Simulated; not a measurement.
# Co2Na2Te2, r2SCAN: a self-consistent calculation at fixed positions

Program: an electronic-structure code (development build), plane waves with its own PAW datasets. The cell is a known structure type with other elements put in, at an estimated volume. It was generated, and needn't be a real material.

## Input

Lengths are in Å, energies in eV and positions fractional. Keys for the starting density, mixing and convergence are left out.

```yaml
crystal:
  lattice:
    - [2.084551, 3.610545, 0.0]
    - [-2.084551, 3.610545, 0.0]
    - [0.0, 0.0, 9.301023]
  atoms:
    - { symbol: Co, position: [0.3333, 0.3334, 0.75] }
    - { symbol: Co, position: [0.6666, 0.6667, 0.25] }
    - { symbol: Na, position: [0.0, 0.0, 0.0] }
    - { symbol: Na, position: [0.0, 0.0, 0.5] }
    - { symbol: Te, position: [0.3333, 0.3334, 0.25] }
    - { symbol: Te, position: [0.6666, 0.6667, 0.75] }
kpoints:
  mp_grid: { grid: [5, 5, 2], shift: [0.0, 0.0, 0.0] }
magnetization:
  spin_polarized: false
scf:
  occupations: { method: gaussian, width: 0.0373 }
  lower_state_search: "off"
hamiltonian:
  pseudopotentials: { kind: paw }
  xc: r2scan
basis:
  ecutwfc: 500
```

## Result

- Free energy: -27230.0682 eV per cell, -4538.3447 eV per atom (its zero depends on the PAW datasets)
- Energy extrapolated to zero smearing: -27230.0645 eV per cell
- Valence electrons: 84
- k-points at the start of the run: 18
- Spin: not polarised

Electrons near each atom are the smooth valence density's integral over a sphere (radii in Å: Co 1.39, Na 1.40, Te 1.40). The spheres may overlap, only waves up to 11 Å⁻¹ are summed, and the values aren't ionic charges.

| Atom | Electrons |
|---|---|
| Co 1 | 16.81 |
| Co 2 | 16.81 |
| Na 3 | 8.20 |
| Na 4 | 8.20 |
| Te 5 | 14.35 |
| Te 6 | 14.35 |

Long-wave Fourier components of the smooth valence density, as its integral over the cell times exp(-iG·r), in electrons:

| h k l | d, Å | Re | Im |
|---|---|---|---|
| 0 0 2 | 4.651 | -39.5 | 0.00 |
| 0 1 0 | 3.611 | -10.4 | 0.01 |
| 1 0 0 | 3.611 | -10.4 | -0.01 |
| 1 1 0 | 3.611 | -10.4 | 0.00 |
| 0 1 1 | 3.366 | 5.31 | 0.00 |
| 0 1 -1 | 3.366 | -5.31 | 0.00 |
| 1 0 1 | 3.366 | 5.31 | 0.00 |
| 1 0 -1 | 3.366 | -5.31 | 0.00 |
| 1 1 1 | 3.366 | -5.31 | 0.00 |
| 1 1 -1 | 3.366 | 5.31 | 0.00 |
| 0 1 2 | 2.852 | 34.3 | -0.01 |
| 0 1 -2 | 2.852 | 34.3 | -0.01 |
| 1 0 2 | 2.852 | 34.3 | 0.01 |
| 1 0 -2 | 2.852 | 34.3 | 0.01 |

This state isn't known to be the ground state.
